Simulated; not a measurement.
# Fe3Ir, PBE: a self-consistent calculation at fixed positions

Program: an electronic-structure code (development build), plane waves with its own PAW datasets. The cell is a known structure type with other elements put in, at an estimated volume. It was generated, and needn't be a real material.

## Input

Lengths are in Å, energies in eV and positions fractional. Keys for the starting density, mixing and convergence are left out.

```yaml
crystal:
  lattice:
    - [3.765891, 0.0, 0.0]
    - [0.0, 3.765891, 0.0]
    - [0.0, 0.0, 3.765891]
  atoms:
    - { symbol: Fe, position: [0.0, 0.5, 0.5] }
    - { symbol: Fe, position: [0.5, 0.0, 0.5] }
    - { symbol: Fe, position: [0.5, 0.5, 0.0] }
    - { symbol: Ir, position: [0.0, 0.0, 0.0] }
kpoints:
  mp_grid: { grid: [5, 5, 5], shift: [0.0, 0.0, 0.0] }
magnetization:
  spin_polarized: false
scf:
  occupations: { method: fermi_dirac, width: 0.0655 }
  lower_state_search: "off"
hamiltonian:
  pseudopotentials: { kind: paw }
  xc: pbe
basis:
  ecutwfc: 420
```

## Result

- Free energy: -25375.6369 eV per cell, -6343.9092 eV per atom (its zero depends on the PAW datasets)
- Energy extrapolated to zero smearing: -25375.5648 eV per cell
- Valence electrons: 65
- k-points at the start of the run: 10
- Spin: not polarised

Electrons near each atom are the smooth valence density's integral over a sphere (radii in Å: Fe 1.40, Ir 1.40). The spheres may overlap, only waves up to 11 Å⁻¹ are summed, and the values aren't ionic charges.

| Atom | Electrons |
|---|---|
| Fe 1 | 15.75 |
| Fe 2 | 15.75 |
| Fe 3 | 15.75 |
| Ir 4 | 15.95 |

Long-wave Fourier components of the smooth valence density, as its integral over the cell times exp(-iG·r), in electrons:

| h k l | d, Å | Re | Im |
|---|---|---|---|
| 0 0 1 | 3.766 | -0.85 | 0.00 |
| 0 1 0 | 3.766 | -0.85 | 0.00 |
| 1 0 0 | 3.766 | -0.85 | 0.00 |
| 0 1 1 | 2.663 | -1.90 | 0.00 |
| 0 1 -1 | 2.663 | -1.90 | 0.00 |
| 1 0 1 | 2.663 | -1.90 | 0.00 |
| 1 0 -1 | 2.663 | -1.90 | 0.00 |
| 1 1 0 | 2.663 | -1.90 | 0.00 |
| 1 -1 0 | 2.663 | -1.90 | 0.00 |
| 1 1 1 | 2.174 | 33.5 | 0.00 |
| 1 1 -1 | 2.174 | 33.5 | 0.00 |
| 1 -1 1 | 2.174 | 33.5 | 0.00 |
| 1 -1 -1 | 2.174 | 33.5 | 0.00 |
| 0 0 2 | 1.883 | 28.6 | 0.00 |

This state isn't known to be the ground state.
